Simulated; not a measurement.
# Lu2Co4, PBE: a self-consistent calculation at fixed positions

Program: an electronic-structure code (development build), plane waves with its own PAW datasets. The cell is a known structure type with other elements put in, at an estimated volume. It was generated, and needn't be a real material.

## Input

Lengths are in Å, energies in eV and positions fractional. Keys for the starting density, mixing and convergence are left out.

```yaml
crystal:
  lattice:
    - [0.0, 3.55284, 3.55284]
    - [3.55284, 0.0, 3.55284]
    - [3.55284, 3.55284, 0.0]
  atoms:
    - { symbol: Lu, position: [0.0, 0.0, 0.0] }
    - { symbol: Lu, position: [0.25, 0.25, 0.25] }
    - { symbol: Co, position: [0.625, 0.625, 0.625] }
    - { symbol: Co, position: [0.125, 0.625, 0.625] }
    - { symbol: Co, position: [0.625, 0.625, 0.125] }
    - { symbol: Co, position: [0.625, 0.125, 0.625] }
kpoints:
  mp_grid: { grid: [5, 5, 5], shift: [0.0, 0.0, 0.0] }
magnetization:
  spin_polarized: false
scf:
  occupations: { method: gaussian, width: 0.2006 }
  lower_state_search: "off"
hamiltonian:
  pseudopotentials: { kind: paw }
  xc: pbe
basis:
  ecutwfc: 420
```

## Result

- Free energy: -49970.8904 eV per cell, -8328.4817 eV per atom (its zero depends on the PAW datasets)
- Energy extrapolated to zero smearing: -49970.8047 eV per cell
- Valence electrons: 118
- k-points at the start of the run: 10
- Spin: not polarised

Electrons near each atom are the smooth valence density's integral over a sphere (radii in Å: Lu 1.40, Co 1.39). The spheres may overlap, only waves up to 11 Å⁻¹ are summed, and the values aren't ionic charges.

| Atom | Electrons |
|---|---|
| Lu 1 | 22.94 |
| Lu 2 | 22.94 |
| Co 3 | 16.78 |
| Co 4 | 16.78 |
| Co 5 | 16.78 |
| Co 6 | 16.78 |

Long-wave Fourier components of the smooth valence density, as its integral over the cell times exp(-iG·r), in electrons:

| h k l | d, Å | Re | Im |
|---|---|---|---|
| 0 1 0 | 4.103 | -0.30 | 0.30 |
| 1 0 0 | 4.103 | -0.30 | 0.30 |
| 1 1 1 | 4.103 | -0.30 | -0.30 |
| 0 0 1 | 4.103 | -0.30 | 0.30 |
| 0 1 -1 | 2.512 | 30.5 | 0.00 |
| 1 0 -1 | 2.512 | 30.5 | 0.00 |
| 1 2 1 | 2.512 | 30.5 | 0.00 |
| 1 -1 0 | 2.512 | 30.5 | 0.00 |
| 2 1 1 | 2.512 | 30.5 | 0.00 |
| 1 1 2 | 2.512 | 30.5 | 0.00 |
| 0 1 2 | 2.142 | 27.7 | 27.7 |
| 0 2 1 | 2.142 | 27.7 | 27.7 |
| 1 0 2 | 2.142 | 27.7 | 27.7 |
| 1 1 -1 | 2.142 | 27.7 | -27.7 |

This state isn't known to be the ground state.
